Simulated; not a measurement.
# Ir2P, a composed functional: a self-consistent calculation at fixed positions

Program: an electronic-structure code (development build), plane waves with its own PAW datasets. The cell is a crystal's, with a point defect. It was generated, and needn't be a real material.

## Input

Lengths are in Å, energies in eV and positions fractional. Keys for the starting density, mixing and convergence are left out.

```yaml
crystal:
  lattice:
    - [-0.002073, 2.804081, 2.802063]
    - [2.801161, 0.001588, 2.798402]
    - [2.812423, 2.811682, -0.009673]
  atoms:
    - { symbol: Ir, position: [0.011967, 0.039464, 0.997232] }
    - { symbol: Ir, position: [0.225455, 0.256147, 0.269176] }
    - { symbol: P, position: [0.696875, 0.751411, 0.78343] }
kpoints:
  mp_grid: { grid: [3, 3, 3], shift: [0, 0, 0] }
magnetization:
  spin_polarized: false
scf:
  occupations: { method: fermi_dirac, width: 0.0393 }
hamiltonian:
  pseudopotentials: { kind: paw }
  xc:
    exchange: pbe
    correlation: pbe
    exx: [{ coeff: 0.307, omega: 1.173 }, { coeff: 0.135 }]
basis:
  ecutwfc: 420
```

## Result

The hybrid ran on the mesh above. Its free energy and density were then corrected to a 6×6×6 mesh, by adding the change that a PBE run showed between the two meshes.

- Free energy: -24625.7358 eV per cell, -8208.5786 eV per atom (its zero depends on the PAW datasets)
- Valence electrons: 39
- k-points at the start of the run: 14
- Spin: not polarised

Electrons near each atom are the smooth valence density's integral over a sphere (radii in Å: Ir 1.40, P 1.39). The spheres may overlap, only waves up to 11 Å⁻¹ are summed, and the values aren't ionic charges.

| Atom | Electrons |
|---|---|
| Ir 1 | 16.90 |
| Ir 2 | 16.55 |
| P 3 | 5.12 |

Long-wave Fourier components of the smooth valence density, as its integral over the cell times exp(-iG·r), in electrons:

| h k l | d, Å | Re | Im |
|---|---|---|---|
| 0 0 1 | 3.252 | 9.82 | -8.49 |
| 1 0 0 | 3.240 | 11.6 | -9.49 |
| 1 1 1 | 3.237 | 10.4 | 5.51 |
| 0 1 0 | 3.235 | 9.92 | -11.3 |
| 0 1 1 | 2.808 | -1.61 | -0.33 |
| 1 0 1 | 2.807 | -1.52 | -1.05 |
| 1 1 0 | 2.805 | -1.89 | -4.55 |
| 1 0 -1 | 1.989 | 11.2 | 1.12 |
| 1 1 2 | 1.988 | 11.4 | -2.35 |
| 0 1 -1 | 1.986 | 11.2 | -0.96 |
| 2 1 1 | 1.982 | 10.9 | -1.15 |
| 1 -1 0 | 1.982 | 11.1 | 2.08 |
| 1 2 1 | 1.980 | 10.6 | -3.15 |
| 0 1 2 | 1.697 | 4.93 | 3.12 |

This state isn't known to be the ground state.
